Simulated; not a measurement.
# GeCa, PBE: a self-consistent calculation at fixed positions

Program: an electronic-structure code (development build), plane waves with its own PAW datasets. The cell is a known structure type with other elements put in, then strained and with its atoms displaced. It was generated, and needn't be a real material.

## Input

Lengths are in Å, energies in eV and positions fractional. Keys for the starting density, mixing and convergence are left out.

```yaml
crystal:
  lattice:
    - [-0.016814, 3.152271, 3.179053]
    - [3.137152, -0.012183, 3.174421]
    - [3.084492, 3.094979, 0.040477]
  atoms:
    - { symbol: Ge, position: [0.065159, 0.970333, 0.987816] }
    - { symbol: Ca, position: [0.326163, 0.237221, 0.211575] }
kpoints:
  mp_grid: { grid: [5, 5, 5], shift: [0.0, 0.5, 0.0] }
magnetization:
  spin_polarized: false
scf:
  occupations: { method: fermi_dirac }
  lower_state_search: "off"
hamiltonian:
  pseudopotentials: { kind: paw }
  xc: pbe
basis:
  ecutwfc: 420
```

## Result

- Free energy: -6110.6072 eV per cell, -3055.3036 eV per atom (its zero depends on the PAW datasets)
- Energy extrapolated to zero smearing: -6110.5323 eV per cell
- Valence electrons: 24
- k-points at the start of the run: 63
- Spin: not polarised

Electrons near each atom are the smooth valence density's integral over a sphere (radii in Å: Ge 1.40, Ca 1.40). The spheres may overlap, only waves up to 11 Å⁻¹ are summed, and the values aren't ionic charges.

| Atom | Electrons |
|---|---|
| Ge 1 | 12.88 |
| Ca 2 | 8.60 |

Long-wave Fourier components of the smooth valence density, as its integral over the cell times exp(-iG·r), in electrons:

| h k l | d, Å | Re | Im |
|---|---|---|---|
| 1 0 0 | 3.650 | 6.88 | -9.97 |
| 0 1 0 | 3.643 | 11.0 | -4.40 |
| 1 1 1 | 3.624 | 11.6 | 4.76 |
| 0 0 1 | 3.562 | 12.1 | -5.34 |
| 1 1 0 | 3.156 | 4.27 | 0.08 |
| 1 0 1 | 3.129 | 3.67 | -1.86 |
| 0 1 1 | 3.119 | 4.00 | 0.73 |
| 2 1 1 | 2.238 | 10.1 | -6.68 |
| 1 -1 0 | 2.234 | 10.1 | -6.66 |
| 1 2 1 | 2.231 | 12.1 | -0.01 |
| 0 1 -1 | 2.206 | 11.9 | 0.19 |
| 1 0 -1 | 2.205 | 10.1 | -6.42 |
| 1 1 2 | 2.184 | 11.9 | -0.19 |
| 2 2 1 | 1.909 | 4.73 | -5.35 |

This state isn't known to be the ground state.
